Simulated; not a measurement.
# O3Cu, PBE: a self-consistent calculation at fixed positions

Program: an electronic-structure code (development build), plane waves with its own PAW datasets. The cell is a known structure type with other elements put in, then strained and with its atoms displaced. It was generated, and needn't be a real material.

## Input

Lengths are in Å, energies in eV and positions fractional. Keys for the starting density, mixing and convergence are left out.

```yaml
crystal:
  lattice:
    - [2.87113, 0.030121, 0.011593]
    - [-1.409479, 2.515073, -0.024506]
    - [0.004181, -1.72695, 5.332243]
  atoms:
    - { symbol: O, position: [0.507922, 0.00707, 0.499946] }
    - { symbol: Cu, position: [0.993686, 0.999993, 0.999055] }
    - { symbol: O, position: [0.102575, 0.22546, 0.342011] }
    - { symbol: O, position: [0.889042, 0.794264, 0.670793] }
kpoints:
  mp_grid: { grid: [7, 7, 4], shift: [0.0, 0.5, 0.5] }
magnetization:
  spin_polarized: false
scf:
  occupations: { method: fermi_dirac }
  lower_state_search: "off"
hamiltonian:
  pseudopotentials: { kind: paw }
  xc: pbe
basis:
  ecutwfc: 420
```

## Result

- Free energy: -8315.7703 eV per cell, -2078.9426 eV per atom (its zero depends on the PAW datasets)
- Energy extrapolated to zero smearing: -8315.7459 eV per cell
- Valence electrons: 37
- k-points at the start of the run: 98
- Spin: not polarised

Electrons near each atom are the smooth valence density's integral over a sphere (radii in Å: O 0.95, Cu 1.40). The spheres may overlap, only waves up to 11 Å⁻¹ are summed, and the values aren't ionic charges.

| Atom | Electrons |
|---|---|
| O 1 | 5.22 |
| Cu 2 | 19.16 |
| O 3 | 5.44 |
| O 4 | 5.48 |

Long-wave Fourier components of the smooth valence density, as its integral over the cell times exp(-iG·r), in electrons:

| h k l | d, Å | Re | Im |
|---|---|---|---|
| 0 0 1 | 5.319 | 6.34 | 0.34 |
| 0 0 2 | 2.660 | 13.7 | 0.46 |
| 0 1 -1 | 2.504 | 15.0 | -0.04 |
| 1 0 0 | 2.489 | 15.4 | 0.84 |
| 1 -1 0 | 2.440 | 15.1 | 1.01 |
| 1 0 -1 | 2.403 | 17.4 | 0.35 |
| 0 1 0 | 2.401 | 17.9 | -0.24 |
| 1 -1 1 | 2.373 | 17.3 | 0.65 |
| 0 1 -2 | 2.151 | 8.93 | -0.40 |
| 1 0 1 | 2.130 | 9.04 | 0.49 |
| 1 -1 -1 | 2.089 | 8.96 | -0.36 |
| 1 0 -2 | 1.978 | 3.21 | -0.12 |
| 1 -1 2 | 1.970 | 3.13 | 0.54 |
| 0 1 1 | 1.968 | 3.10 | 0.74 |

This state isn't known to be the ground state.
